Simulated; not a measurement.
# Cu2S4, LDA: a self-consistent calculation at fixed positions

Program: an electronic-structure code (development build), plane waves with its own PAW datasets. The cell is a known structure type with other elements put in, at an estimated volume. It was generated, and needn't be a real material.

## Input

Lengths are in Å, energies in eV and positions fractional. Keys for the starting density, mixing and convergence are left out.

```yaml
crystal:
  lattice:
    - [3.11583186, 0.0, 0.0]
    - [-1.55791543, 2.69838927, 0.0]
    - [0.0, 0.0, 12.43355686]
  atoms:
    - { symbol: Cu, position: [0.3333, 0.6667, 0.25], spin: 1, spin_axis: [0.0, 0.0, 1.0] }
    - { symbol: Cu, position: [0.6666, 0.3333, 0.75], spin: 1, spin_axis: [0.0, 0.0, 1.0] }
    - { symbol: S, position: [0.3333, 0.6667, 0.625] }
    - { symbol: S, position: [0.6666, 0.3333, 0.125] }
    - { symbol: S, position: [0.3333, 0.6667, 0.875] }
    - { symbol: S, position: [0.6667, 0.3334, 0.375] }
kpoints:
  mp_grid: { grid: [7, 7, 2], shift: [0.0, 0.0, 0.5] }
magnetization:
  noncollinear: true
  spin_orbit: false
scf:
  occupations: { method: fermi_dirac }
hamiltonian:
  pseudopotentials: { kind: paw }
  xc: lda
basis:
  ecutwfc: 420
```

## Result

- Free energy: -16587.5898 eV per cell, -2764.5983 eV per atom (its zero depends on the PAW datasets)
- Energy extrapolated to zero smearing: -16587.4825 eV per cell
- Valence electrons: 62
- k-points at the start of the run: 49
- Spin: spinor wavefunctions, with every site's spin moment under 0.01 μB

Electrons near each atom are the smooth valence density's integral over a sphere (radii in Å: Cu 1.40, S 1.32). The spheres may overlap, only waves up to 11 Å⁻¹ are summed, and the values aren't ionic charges.

| Atom | Electrons |
|---|---|
| Cu 1 | 18.93 |
| Cu 2 | 18.93 |
| S 3 | 5.10 |
| S 4 | 5.10 |
| S 5 | 5.10 |
| S 6 | 5.10 |

Long-wave Fourier components of the smooth valence density, as its integral over the cell times exp(-iG·r), in electrons:

| h k l | d, Å | Re | Im |
|---|---|---|---|
| 0 0 2 | 6.217 | -35.2 | 0.00 |
| 0 0 4 | 3.108 | 18.7 | 0.00 |
| 1 0 0 | 2.698 | -17.9 | 0.00 |
| 0 1 0 | 2.698 | -17.9 | 0.00 |
| 1 -1 0 | 2.698 | -17.9 | -0.01 |
| 1 0 1 | 2.637 | -18.7 | -0.01 |
| 1 0 -1 | 2.637 | 18.7 | 0.01 |
| 0 1 1 | 2.637 | 18.7 | 0.00 |
| 0 1 -1 | 2.637 | -18.7 | 0.00 |
| 1 -1 1 | 2.637 | 18.7 | 0.01 |
| 1 -1 -1 | 2.637 | -18.7 | -0.01 |
| 1 0 2 | 2.475 | 13.2 | 0.01 |
| 1 0 -2 | 2.475 | 13.2 | 0.00 |
| 0 1 2 | 2.475 | 13.1 | 0.00 |

This state isn't known to be the ground state.
